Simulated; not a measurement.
# Li2V4O8, PBE +U: a self-consistent calculation at fixed positions

Program: an electronic-structure code (development build), plane waves with its own PAW datasets. The cell is a known structure type with other elements put in, at an estimated volume. It was generated, and needn't be a real material.

## Input

Lengths are in Å, energies in eV and positions fractional. Keys for the starting density, mixing and convergence are left out.

```yaml
crystal:
  lattice:
    - [0.0, 4.08045872, 4.08045872]
    - [4.08045872, 0.0, 4.08045872]
    - [4.08045872, 4.08045872, 0.0]
  atoms:
    - { symbol: Li, position: [0.0, 0.0, 0.0] }
    - { symbol: Li, position: [0.25, 0.25, 0.25] }
    - { symbol: V, position: [0.625, 0.625, 0.625] }
    - { symbol: V, position: [0.125, 0.625, 0.625] }
    - { symbol: V, position: [0.625, 0.625, 0.125] }
    - { symbol: V, position: [0.625, 0.125, 0.625] }
    - { symbol: O, position: [0.388, 0.388, 0.388] }
    - { symbol: O, position: [0.414, 0.862, 0.862] }
    - { symbol: O, position: [0.388, 0.388, 0.836] }
    - { symbol: O, position: [0.862, 0.414, 0.862] }
    - { symbol: O, position: [0.836, 0.388, 0.388] }
    - { symbol: O, position: [0.862, 0.862, 0.862] }
    - { symbol: O, position: [0.388, 0.836, 0.388] }
    - { symbol: O, position: [0.862, 0.862, 0.414] }
kpoints:
  mp_grid: { grid: [4, 4, 4], shift: [0.0, 0.0, 0.0] }
magnetization:
  spin_polarized: true
scf:
  occupations: { method: fermi_dirac, width: 0.0309 }
hamiltonian:
  pseudopotentials: { kind: paw }
  xc: pbe
  hubbard:
    projectors: all-electron-ortho-atomic
    sites: [{ species: V, l: d, u_eff: 5.88 }]
basis:
  ecutwfc: 420
```

## Result

- Free energy: -16592.8607 eV per cell, -1185.2043 eV per atom (its zero depends on the PAW datasets)
- Energy extrapolated to zero smearing: -16592.8607 eV per cell
- Valence electrons: 106
- k-points at the start of the run: 36 (the crystal's symmetry wasn't imposed)
- Spin: collinear
- Total spin moment of the cell: about 0.0 μB

Electrons near each atom are the smooth valence density's integral over a sphere (radii in Å: Li 1.40, V 1.40, O 0.95). The spheres may overlap, only waves up to 11 Å⁻¹ are summed, and the values aren't ionic charges. The spin moments are the program's own, from other spheres that don't overlap.

| Atom | Electrons | Spin moment, μB |
|---|---|---|
| Li 1 | 3.66 | 0.00 |
| Li 2 | 3.66 | 0.00 |
| V 3 | 13.31 | 0.82 |
| V 4 | 13.31 | -0.82 |
| V 5 | 13.45 | 1.48 |
| V 6 | 13.45 | -1.48 |
| O 7 | 5.84 | 0.02 |
| O 8 | 5.84 | -0.02 |
| O 9 | 5.84 | -0.01 |
| O 10 | 5.84 | 0.01 |
| O 11 | 5.84 | -0.02 |
| O 12 | 5.84 | 0.02 |
| O 13 | 5.84 | 0.01 |
| O 14 | 5.84 | -0.01 |

Long-wave Fourier components of the smooth valence density, as its integral over the cell times exp(-iG·r), in electrons:

| h k l | d, Å | Re | Im |
|---|---|---|---|
| 0 0 1 | 4.712 | -16.0 | 16.0 |
| 0 1 0 | 4.712 | -16.0 | 16.0 |
| 1 0 0 | 4.712 | -16.1 | 16.1 |
| 1 1 1 | 4.712 | -16.1 | -16.1 |
| 0 1 1 | 4.080 | 0.00 | 0.23 |
| 0 1 -1 | 2.885 | 4.35 | 0.00 |
| 1 0 -1 | 2.885 | 4.72 | 0.00 |
| 1 1 2 | 2.885 | 4.72 | 0.00 |
| 1 2 1 | 2.885 | 4.72 | 0.00 |
| 1 -1 0 | 2.885 | 4.72 | 0.00 |
| 2 1 1 | 2.885 | 4.97 | 0.00 |
| 0 1 2 | 2.461 | 10.6 | 10.6 |
| 0 2 1 | 2.461 | 10.6 | 10.6 |
| 1 0 2 | 2.461 | 10.8 | 10.8 |

This state isn't known to be the ground state.
